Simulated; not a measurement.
# As4Sb4CdNi3N, PBE: a self-consistent calculation at fixed positions

Program: an electronic-structure code (development build), plane waves with its own PAW datasets. The cell is a stack of two films. It was generated, and needn't be a real material.

## Input

Lengths are in Å, energies in eV and positions fractional. Keys for the starting density, mixing and convergence are left out.

```yaml
crystal:
  lattice:
    - [3.908218, 0.021952, 0.008295]
    - [-1.019489, -3.62884, -0.010102]
    - [0.03828, 0.039544, 17.927908]
  atoms:
    - { symbol: As, position: [0.080979, 0.919943, 0.146337] }
    - { symbol: As, position: [0.731857, 0.248498, 0.336938] }
    - { symbol: As, position: [0.406753, 0.568662, 0.532213] }
    - { symbol: As, position: [0.079121, 0.911629, 0.722856] }
    - { symbol: Sb, position: [0.739121, 0.262755, 0.048527] }
    - { symbol: Sb, position: [0.429024, 0.600498, 0.242463] }
    - { symbol: Sb, position: [0.077785, 0.922089, 0.434438] }
    - { symbol: Sb, position: [0.741141, 0.269514, 0.62798] }
    - { symbol: Cd, position: [0.046824, 0.023738, 0.83302] }
    - { symbol: Ni, position: [0.523631, 0.518529, 0.835365] }
    - { symbol: Ni, position: [0.556809, 0.029835, 0.943912] }
    - { symbol: Ni, position: [0.032846, 0.526442, 0.942585] }
    - { symbol: "N", position: [0.546664, 0.523324, 0.942352] }
kpoints:
  mp_grid: { grid: [5, 5, 1], shift: [0.5, 0.0, 0.0] }
magnetization:
  spin_polarized: false
scf:
  occupations: { method: fermi_dirac, width: 0.0143 }
  lower_state_search: "off"
hamiltonian:
  pseudopotentials: { kind: paw }
  xc: pbe
basis:
  ecutwfc: 420
```

## Result

- Free energy: -71512.0279 eV per cell, -5500.9252 eV per atom (its zero depends on the PAW datasets)
- Energy extrapolated to zero smearing: -71512.0253 eV per cell
- Valence electrons: 199
- k-points at the start of the run: 13
- Spin: not polarised

Electrons near each atom are the smooth valence density's integral over a sphere (radii in Å: As 1.40, Sb 1.40, Cd 1.40, Ni 1.38, N 1.02). The spheres may overlap, only waves up to 11 Å⁻¹ are summed, and the values aren't ionic charges.

| Atom | Electrons |
|---|---|
| As 1 | 13.94 |
| As 2 | 13.99 |
| As 3 | 13.99 |
| As 4 | 14.54 |
| Sb 5 | 13.45 |
| Sb 6 | 13.03 |
| Sb 7 | 12.99 |
| Sb 8 | 13.00 |
| Cd 9 | 19.55 |
| Ni 10 | 17.95 |
| Ni 11 | 18.76 |
| Ni 12 | 18.35 |
| N 13 | 5.01 |

Long-wave Fourier components of the smooth valence density, as its integral over the cell times exp(-iG·r), in electrons:

| h k l | d, Å | Re | Im |
|---|---|---|---|
| 0 0 1 | 17.928 | 32.3 | 25.4 |
| 0 0 2 | 8.964 | 7.83 | 33.1 |
| 0 0 3 | 5.976 | -8.54 | 22.7 |
| 0 0 4 | 4.482 | -8.30 | 6.47 |
| 1 0 0 | 3.757 | 4.55 | 6.44 |
| 1 0 1 | 3.679 | 4.06 | 12.3 |
| 1 0 -1 | 3.675 | 0.10 | 1.16 |
| 0 1 0 | 3.623 | 4.43 | -4.94 |
| 0 0 5 | 3.586 | 1.04 | 7.89 |
| 0 1 -1 | 3.554 | 1.79 | -5.43 |
| 0 1 1 | 3.548 | 2.54 | -1.08 |
| 1 0 2 | 3.468 | -8.49 | 4.08 |
| 1 0 -2 | 3.461 | -6.97 | 12.1 |
| 0 1 -2 | 3.364 | -10.8 | -5.01 |

This state isn't known to be the ground state.
